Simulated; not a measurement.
# K2Al2B2O8, LDA: a self-consistent calculation at fixed positions

Program: an electronic-structure code (development build), plane waves with its own PAW datasets. The cell is a slab in vacuum. It was generated, and needn't be a real material.

## Input

Lengths are in Å, energies in eV and positions fractional. Keys for the starting density, mixing and convergence are left out.

```yaml
crystal:
  lattice:
    - [8.59914, 0.0, 0.0]
    - [-0.001844, 5.100507, 0.0]
    - [0.0, 0.0, 16.86462]
  atoms:
    - { symbol: K, position: [0.242749, 0.580219, 0.216769] }
    - { symbol: K, position: [0.748914, 0.580367, 0.217686] }
    - { symbol: Al, position: [0.063506, 0.052415, 0.13016] }
    - { symbol: Al, position: [0.567614, 0.580251, 0.041646] }
    - { symbol: B, position: [0.440604, 0.087298, 0.128989] }
    - { symbol: B, position: [0.946672, 0.560342, 0.041129] }
    - { symbol: O, position: [0.240204, 0.073869, 0.129498] }
    - { symbol: O, position: [0.748133, 0.594434, 0.04135] }
    - { symbol: O, position: [0.003529, 0.178543, 0.220632] }
    - { symbol: O, position: [0.497525, 0.365549, 0.104745] }
    - { symbol: O, position: [0.989698, 0.78493, 0.111578] }
    - { symbol: O, position: [0.493399, 0.983289, 0.216898] }
    - { symbol: O, position: [0.996675, 0.266616, 0.058773] }
    - { symbol: O, position: [0.498556, 0.885468, 0.068725] }
kpoints:
  mp_grid: { grid: [2, 4, 1], shift: [0.0, 0.0, 0.0] }
magnetization:
  spin_polarized: false
scf:
  occupations: { method: fermi_dirac }
  lower_state_search: "off"
hamiltonian:
  pseudopotentials: { kind: paw }
  xc: lda
basis:
  ecutwfc: 420
```

## Result

- Free energy: -8758.3154 eV per cell, -625.5940 eV per atom (its zero depends on the PAW datasets)
- Energy extrapolated to zero smearing: -8758.1202 eV per cell
- Valence electrons: 78
- k-points at the start of the run: 6
- Spin: not polarised

Electrons near each atom are the smooth valence density's integral over a sphere (radii in Å: K 1.40, Al 1.40, B 1.15, O 0.95). The spheres may overlap, only waves up to 11 Å⁻¹ are summed, and the values aren't ionic charges.

| Atom | Electrons |
|---|---|
| K 1 | 7.80 |
| K 2 | 7.78 |
| Al 3 | 6.61 |
| Al 4 | 4.95 |
| B 5 | 3.60 |
| B 6 | 2.76 |
| O 7 | 5.75 |
| O 8 | 5.75 |
| O 9 | 5.50 |
| O 10 | 5.79 |
| O 11 | 5.77 |
| O 12 | 5.44 |
| O 13 | 5.67 |
| O 14 | 5.74 |

Long-wave Fourier components of the smooth valence density, as its integral over the cell times exp(-iG·r), in electrons:

| h k l | d, Å | Re | Im |
|---|---|---|---|
| 0 0 1 | 16.865 | 45.6 | -52.6 |
| 1 0 0 | 8.599 | 0.80 | -0.05 |
| 0 0 2 | 8.432 | -6.46 | -47.3 |
| 1 0 1 | 7.661 | -3.44 | 1.96 |
| 1 0 -1 | 7.661 | 4.03 | 2.59 |
| 1 0 2 | 6.021 | -3.56 | 7.56 |
| 1 0 -2 | 6.021 | 3.51 | 6.61 |
| 0 0 3 | 5.622 | -16.5 | -12.2 |
| 0 1 0 | 5.101 | -2.37 | 2.01 |
| 0 1 1 | 4.882 | -0.44 | 1.22 |
| 0 1 -1 | 4.882 | -2.19 | 1.05 |
| 1 0 3 | 4.705 | 1.84 | 11.1 |
| 1 0 -3 | 4.705 | 0.04 | 8.94 |
| 1 -1 0 | 4.388 | 2.98 | -6.67 |

This state isn't known to be the ground state.
